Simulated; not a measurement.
# Rh4As12, PBE: a self-consistent calculation at fixed positions

Program: an electronic-structure code (development build), plane waves with its own PAW datasets. The cell is strained, with displaced atoms. It was generated, and needn't be a real material.

## Input

Lengths are in Å, energies in eV and positions fractional. Keys for the starting density, mixing and convergence are left out.

```yaml
crystal:
  lattice:
    - [-4.081975, 4.298673, 3.958372]
    - [4.359631, -4.441659, 4.379013]
    - [3.843554, 4.203238, -4.101358]
  atoms:
    - { symbol: Rh, position: [0.498923, 0.492213, 0.505124] }
    - { symbol: Rh, position: [0.006852, 0.008865, 0.515296] }
    - { symbol: Rh, position: [0.514009, 0.990357, 0.997205] }
    - { symbol: Rh, position: [0.007303, 0.500226, 0.999628] }
    - { symbol: As, position: [0.501334, 0.15265, 0.352715] }
    - { symbol: As, position: [0.784376, 0.141984, 0.649328] }
    - { symbol: As, position: [0.513275, 0.860544, 0.643543] }
    - { symbol: As, position: [0.187933, 0.853663, 0.351068] }
    - { symbol: As, position: [0.36032, 0.493063, 0.146869] }
    - { symbol: As, position: [0.641276, 0.804046, 0.152717] }
    - { symbol: As, position: [0.659875, 0.518335, 0.859356] }
    - { symbol: As, position: [0.355011, 0.214007, 0.865666] }
    - { symbol: As, position: [0.134599, 0.356865, 0.494365] }
    - { symbol: As, position: [0.138227, 0.65585, 0.805962] }
    - { symbol: As, position: [0.864236, 0.669247, 0.514194] }
    - { symbol: As, position: [0.857804, 0.356176, 0.199412] }
kpoints:
  mp_grid: { grid: [3, 3, 3], shift: [0.0, 0.5, 0.5] }
magnetization:
  spin_polarized: false
scf:
  occupations: { method: fermi_dirac }
  lower_state_search: "off"
hamiltonian:
  pseudopotentials: { kind: paw }
  xc: pbe
basis:
  ecutwfc: 420
```

## Result

- Free energy: -83889.5741 eV per cell, -5243.0984 eV per atom (its zero depends on the PAW datasets)
- Energy extrapolated to zero smearing: -83889.5556 eV per cell
- Valence electrons: 248
- k-points at the start of the run: 14
- Spin: not polarised

Electrons near each atom are the smooth valence density's integral over a sphere (radii in Å: Rh 1.40, As 1.40). The spheres may overlap, only waves up to 11 Å⁻¹ are summed, and the values aren't ionic charges.

| Atom | Electrons |
|---|---|
| Rh 1 | 16.72 |
| Rh 2 | 16.77 |
| Rh 3 | 16.74 |
| Rh 4 | 16.85 |
| As 5 | 14.29 |
| As 6 | 14.46 |
| As 7 | 14.40 |
| As 8 | 14.33 |
| As 9 | 14.39 |
| As 10 | 14.34 |
| As 11 | 14.31 |
| As 12 | 14.33 |
| As 13 | 14.27 |
| As 14 | 14.38 |
| As 15 | 14.26 |
| As 16 | 14.34 |

Long-wave Fourier components of the smooth valence density, as the integral over the cell of the density times exp(-iG·r), in electrons:

| h k l | d, Å | Re | Im |
|---|---|---|---|
| 1 -1 0 | 6.060 | -17.4 | 1.27 |
| 0 1 -1 | 6.036 | -18.7 | -0.42 |
| 0 1 0 | 6.035 | -17.0 | 1.22 |
| 1 0 0 | 5.851 | -16.2 | 2.82 |
| 0 0 1 | 5.734 | -16.6 | 1.35 |
| 1 0 -1 | 5.651 | -16.5 | -1.94 |
| 1 -1 1 | 4.244 | -31.5 | 2.45 |
| 1 1 -1 | 4.160 | -31.9 | -0.84 |
| 1 -1 -1 | 4.090 | -32.8 | 0.64 |
| 1 -2 1 | 3.580 | -16.8 | 3.02 |
| 0 2 -1 | 3.549 | -18.9 | -1.59 |
| 1 -2 0 | 3.532 | -18.8 | 2.92 |
| 2 -1 0 | 3.422 | -21.0 | -6.88 |
| 1 1 0 | 3.408 | -18.4 | 4.92 |

This state isn't known to be the ground state.
